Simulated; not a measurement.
# CoMnO2Bi2F2Ca2, PBE: a self-consistent calculation at fixed positions

Program: an electronic-structure code (development build), plane waves with its own PAW datasets. The cell is a stack of two films. It was generated, and needn't be a real material.

## Input

Lengths are in Å, energies in eV and positions fractional. Keys for the starting density, mixing and convergence are left out.

```yaml
crystal:
  lattice:
    - [3.392684, 0.008441, -0.008439]
    - [0.008441, 3.238171, 0.010751]
    - [-0.050211, 0.063967, 19.562823]
  atoms:
    - { symbol: Co, position: [0.020052, 0.648373, 0.030805] }
    - { symbol: Mn, position: [0.602559, 0.125878, 0.092335] }
    - { symbol: O, position: [0.232285, 0.60721, 0.787803] }
    - { symbol: O, position: [0.798955, 0.246889, 0.777017] }
    - { symbol: Bi, position: [0.201211, 0.174017, 0.697189] }
    - { symbol: Bi, position: [0.778284, 0.630038, 0.852553] }
    - { symbol: F, position: [0.140147, 0.708827, 0.339929] }
    - { symbol: F, position: [0.553684, 0.228562, 0.342863] }
    - { symbol: Ca, position: [0.13175, 0.197238, 0.436643] }
    - { symbol: Ca, position: [0.698156, 0.727904, 0.249344] }
kpoints:
  mp_grid: { grid: [5, 6, 1], shift: [0.5, 0.5, 0.5] }
magnetization:
  spin_polarized: true
  magnetic_field: 33.2
scf:
  occupations: { method: fermi_dirac }
hamiltonian:
  pseudopotentials: { kind: paw }
  xc: pbe
basis:
  ecutwfc: 420
```

## Result

- Free energy: -40196.6503 eV per cell, -4019.6650 eV per atom (its zero depends on the PAW datasets)
- Energy extrapolated to zero smearing: -40196.5459 eV per cell
- Valence electrons: 108
- k-points at the start of the run: 15
- Spin: collinear
- Total spin moment of the cell: about 5.6 μB

Electrons near each atom are the smooth valence density's integral over a sphere (radii in Å: Co 1.39, Mn 1.40, O 0.95, Bi 1.40, F 0.96, Ca 1.40). The spheres may overlap, only waves up to 11 Å⁻¹ are summed, and the values aren't ionic charges. The spin moments are the program's own, from other spheres that don't overlap.

| Atom | Electrons | Spin moment, μB |
|---|---|---|
| Co 1 | 16.15 | 1.85 |
| Mn 2 | 13.99 | 3.56 |
| O 3 | 5.79 | 0.01 |
| O 4 | 5.84 | 0.01 |
| Bi 5 | 12.82 | 0.00 |
| Bi 6 | 13.23 | 0.00 |
| F 7 | 6.72 | 0.00 |
| F 8 | 6.71 | 0.00 |
| Ca 9 | 8.39 | 0.00 |
| Ca 10 | 8.41 | -0.02 |

Long-wave Fourier components of the smooth valence density, as its integral over the cell times exp(-iG·r), in electrons:

| h k l | d, Å | Re | Im |
|---|---|---|---|
| 0 0 1 | 19.562 | 18.9 | 0.67 |
| 0 0 2 | 9.781 | -13.0 | 9.06 |
| 0 0 3 | 6.521 | 13.4 | -35.3 |
| 0 0 4 | 4.891 | 1.10 | -24.8 |
| 0 0 5 | 3.913 | -6.21 | -20.7 |
| 1 0 0 | 3.393 | 10.8 | 4.00 |
| 1 0 -1 | 3.346 | -3.00 | 7.26 |
| 1 0 1 | 3.340 | 9.42 | 26.5 |
| 0 0 6 | 3.260 | 2.56 | -12.8 |
| 0 1 0 | 3.238 | -5.19 | -0.10 |
| 1 0 -2 | 3.210 | 11.1 | -7.10 |
| 1 0 2 | 3.200 | 7.90 | 2.32 |
| 0 1 1 | 3.198 | -2.82 | 8.71 |
| 0 1 -1 | 3.191 | -13.4 | 21.3 |

This state isn't known to be the ground state.
